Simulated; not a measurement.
# Hg2SrBi4, a composed functional: a self-consistent calculation at fixed positions

Program: an electronic-structure code (development build), plane waves with its own PAW datasets. The cell is a crystal's, with a point defect. It was generated, and needn't be a real material.

## Input

Lengths are in Å, energies in eV and positions fractional. Keys for the starting density, mixing and convergence are left out.

```yaml
crystal:
  lattice:
    - [-0.006939, 4.653257, 0.027419]
    - [4.706643, -0.006939, 0.031005]
    - [2.27156, 2.253924, -12.063333]
  atoms:
    - { symbol: Hg, position: [0.731411, 0.243077, 0.507701] }
    - { symbol: Hg, position: [0.23848, 0.767813, 0.496474] }
    - { symbol: Sr, position: [0.107961, 0.114672, 0.765913] }
    - { symbol: Bi, position: [0.329282, 0.297521, 0.344912] }
    - { symbol: Bi, position: [0.663897, 0.672922, 0.65055] }
    - { symbol: Bi, position: [0.515128, 0.005858, 0.009514] }
    - { symbol: Bi, position: [0.001898, 0.487351, 0.997923] }
kpoints:
  mp_grid: { grid: [4, 4, 2], shift: [0.0, 0.0, 0.5] }
magnetization:
  spin_polarized: false
scf:
  occupations: { method: fermi_dirac }
  lower_state_search: "off"
hamiltonian:
  pseudopotentials: { kind: paw }
  xc: { exchange: { rpbe: 0.81, pbe: 0.19 }, correlation: pbe }
basis:
  ecutwfc: 420
```

## Result

- Free energy: -80837.1373 eV per cell, -11548.1625 eV per atom (its zero depends on the PAW datasets)
- Energy extrapolated to zero smearing: -80837.0860 eV per cell
- Valence electrons: 110
- k-points at the start of the run: 16
- Spin: not polarised

Electrons near each atom are the smooth valence density's integral over a sphere (radii in Å: Hg 1.40, Sr 1.40, Bi 1.40). The spheres may overlap, only waves up to 11 Å⁻¹ are summed, and the values aren't ionic charges.

| Atom | Electrons |
|---|---|
| Hg 1 | 18.60 |
| Hg 2 | 18.60 |
| Sr 3 | 7.98 |
| Bi 4 | 12.75 |
| Bi 5 | 12.94 |
| Bi 6 | 12.74 |
| Bi 7 | 12.76 |

Long-wave Fourier components of the smooth valence density, as its integral over the cell times exp(-iG·r), in electrons:

| h k l | d, Å | Re | Im |
|---|---|---|---|
| 0 0 1 | 12.091 | -25.5 | 8.90 |
| 0 0 2 | 6.046 | 43.8 | -0.78 |
| 0 1 0 | 4.631 | -0.91 | -6.52 |
| 0 1 1 | 4.608 | -8.37 | 1.12 |
| 1 0 0 | 4.579 | -6.44 | -3.45 |
| 1 0 1 | 4.559 | -5.02 | 6.01 |
| 0 1 -1 | 4.088 | 13.1 | -3.79 |
| 1 0 -1 | 4.050 | 18.9 | -4.63 |
| 0 1 2 | 4.041 | 16.8 | 4.56 |
| 0 0 3 | 4.030 | 7.85 | -5.18 |
| 1 0 2 | 4.010 | 17.9 | 8.07 |
| 0 1 -2 | 3.395 | -13.5 | 1.88 |
| 1 0 -2 | 3.373 | -18.5 | 1.53 |
| 0 1 3 | 3.351 | -14.3 | -7.03 |

This state isn't known to be the ground state.
